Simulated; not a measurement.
# Cu4FeGe2Se7, a composed functional: a self-consistent calculation at fixed positions

Program: an electronic-structure code (development build), plane waves with its own PAW datasets. The cell is a known structure type with other elements put in, then strained and with its atoms displaced. It was generated, and needn't be a real material.

## Input

Lengths are in Å, energies in eV and positions fractional. Keys for the starting density, mixing and convergence are left out.

```yaml
crystal:
  lattice:
    - [0.019348, 5.655551, 0.015786]
    - [6.111998, -2.806582, 0.015724]
    - [1.276824, -0.019758, -8.669115]
  atoms:
    - { symbol: Cu, position: [0.85662, 0.273876, 0.05641] }
    - { symbol: Cu, position: [0.525747, 0.720243, 0.928883] }
    - { symbol: Cu, position: [0.437291, 0.436364, 0.341323] }
    - { symbol: Cu, position: [0.009485, 0.579749, 0.650771] }
    - { symbol: Fe, position: [0.733333, 0.011261, 0.493785] }
    - { symbol: Ge, position: [0.141055, 0.84087, 0.223622] }
    - { symbol: Ge, position: [0.307967, 0.16446, 0.774632] }
    - { symbol: Se, position: [0.986876, 0.011636, 0.999456] }
    - { symbol: Se, position: [0.559235, 0.122993, 0.289435] }
    - { symbol: Se, position: [0.429374, 0.886488, 0.729399] }
    - { symbol: Se, position: [0.200485, 0.552583, 0.148099] }
    - { symbol: Se, position: [0.660316, 0.421975, 0.861675] }
    - { symbol: Se, position: [0.821682, 0.702582, 0.433347] }
    - { symbol: Se, position: [0.09367, 0.282845, 0.586807] }
kpoints:
  mp_grid: { grid: [4, 3, 2], shift: [0.5, 0.0, 0.5] }
magnetization:
  spin_polarized: false
scf:
  occupations: { method: fermi_dirac }
  lower_state_search: "off"
hamiltonian:
  pseudopotentials: { kind: paw }
  xc: { exchange: r2scan, correlation: pbe }
basis:
  ecutwfc: 500
```

## Result

- Free energy: -77957.4067 eV per cell, -5568.3862 eV per atom (its zero depends on the PAW datasets)
- Energy extrapolated to zero smearing: -77957.3157 eV per cell
- Valence electrons: 232
- k-points at the start of the run: 12
- Spin: not polarised

Electrons near each atom are the smooth valence density's integral over a sphere (radii in Å: Cu 1.40, Fe 1.40, Ge 1.40, Se 1.40). The spheres may overlap, only waves up to 11 Å⁻¹ are summed, and the values aren't ionic charges.

| Atom | Electrons |
|---|---|
| Cu 1 | 18.77 |
| Cu 2 | 18.70 |
| Cu 3 | 18.40 |
| Cu 4 | 18.50 |
| Fe 5 | 15.64 |
| Ge 6 | 13.04 |
| Ge 7 | 13.24 |
| Se 8 | 15.19 |
| Se 9 | 15.24 |
| Se 10 | 15.34 |
| Se 11 | 15.31 |
| Se 12 | 15.28 |
| Se 13 | 15.18 |
| Se 14 | 15.26 |

Long-wave Fourier components of the smooth valence density, as its integral over the cell times exp(-iG·r), in electrons:

| h k l | d, Å | Re | Im |
|---|---|---|---|
| 0 0 1 | 8.674 | 3.54 | 2.00 |
| 0 1 0 | 6.060 | -8.02 | -3.84 |
| 0 1 1 | 5.336 | -2.35 | -0.84 |
| 1 0 0 | 5.140 | -0.48 | 5.72 |
| 1 -1 0 | 5.110 | -10.5 | 11.5 |
| 0 1 -1 | 4.666 | 3.55 | -4.46 |
| 1 -1 -1 | 4.533 | -5.86 | 11.3 |
| 1 0 1 | 4.533 | -2.20 | -2.51 |
| 0 0 2 | 4.337 | 0.57 | 3.78 |
| 1 0 -1 | 4.319 | -4.95 | -1.59 |
| 1 -1 1 | 4.283 | -4.75 | 4.71 |
| 0 1 2 | 3.791 | -1.60 | 0.12 |
| 1 -1 -2 | 3.418 | 2.78 | -3.18 |
| 1 0 2 | 3.409 | 6.63 | -16.2 |

This state isn't known to be the ground state.
